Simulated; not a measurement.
# WBa2ZnO6, a composed functional: a self-consistent calculation at fixed positions

Program: an electronic-structure code (development build), plane waves with its own PAW datasets. The cell is a slab in vacuum. It was generated, and needn't be a real material.

## Input

Lengths are in Å, energies in eV and positions fractional. Keys for the starting density, mixing and convergence are left out.

```yaml
crystal:
  lattice:
    - [5.796646, 0.0, 0.0]
    - [-2.742183, 5.019232, 0.0]
    - [0.0, 0.0, 15.513188]
  atoms:
    - { symbol: W, position: [0.216325, 0.790389, 0.190225], spin: 1.0 }
    - { symbol: Ba, position: [0.508593, 0.423969, 0.254372] }
    - { symbol: Ba, position: [0.884734, 0.119689, 0.111917] }
    - { symbol: Zn, position: [0.561707, 0.444301, 0.03353] }
    - { symbol: O, position: [0.075997, 0.937338, 0.265439] }
    - { symbol: O, position: [0.931205, 0.651878, 0.115023] }
    - { symbol: O, position: [0.349574, 0.6187, 0.123932] }
    - { symbol: O, position: [0.513687, 0.954559, 0.252884] }
    - { symbol: O, position: [0.04862, 0.477645, 0.251978] }
    - { symbol: O, position: [0.382684, 0.123694, 0.12375] }
kpoints:
  mp_grid: { grid: [4, 4, 1], shift: [0.5, 0.5, 0.0] }
magnetization:
  spin_polarized: true
scf:
  occupations: { method: fermi_dirac, width: 0.0269 }
hamiltonian:
  pseudopotentials: { kind: paw }
  xc: { exchange: { slater: 0.73, b88: 0.27 }, correlation: lda }
basis:
  ecutwfc: 420
```

## Result

- Free energy: -28577.1789 eV per cell, -2857.7179 eV per atom (its zero depends on the PAW datasets)
- Energy extrapolated to zero smearing: -28577.1777 eV per cell
- Valence electrons: 82
- k-points at the start of the run: 8
- Spin: collinear, with every site's spin moment under 0.01 μB

Electrons near each atom are the smooth valence density's integral over a sphere (radii in Å: W 1.40, Ba 1.40, Zn 1.40, O 0.95). The spheres may overlap, only waves up to 11 Å⁻¹ are summed, and the values aren't ionic charges.

| Atom | Electrons |
|---|---|
| W 1 | 14.36 |
| Ba 2 | 7.39 |
| Ba 3 | 7.34 |
| Zn 4 | 10.92 |
| O 5 | 5.68 |
| O 6 | 5.70 |
| O 7 | 5.74 |
| O 8 | 5.73 |
| O 9 | 5.69 |
| O 10 | 5.69 |

Long-wave Fourier components of the smooth valence density, as its integral over the cell times exp(-iG·r), in electrons:

| h k l | d, Å | Re | Im |
|---|---|---|---|
| 0 0 1 | 15.513 | 35.6 | -61.1 |
| 0 0 2 | 7.757 | -22.4 | -36.7 |
| 0 0 3 | 5.171 | -12.9 | 3.16 |
| 1 0 0 | 5.087 | -6.42 | -11.6 |
| 0 1 0 | 5.019 | -6.29 | 6.73 |
| 1 -1 0 | 4.952 | -4.37 | -13.7 |
| 1 0 1 | 4.834 | -20.1 | -0.46 |
| 1 0 -1 | 4.834 | 6.81 | -0.98 |
| 0 1 1 | 4.776 | 0.82 | -0.37 |
| 0 1 -1 | 4.776 | -16.5 | 0.82 |
| 1 -1 1 | 4.717 | -5.51 | 1.75 |
| 1 -1 -1 | 4.717 | 10.8 | -16.5 |
| 1 0 2 | 4.254 | -13.8 | 15.2 |
| 1 0 -2 | 4.254 | -0.94 | 12.9 |

This state isn't known to be the ground state.
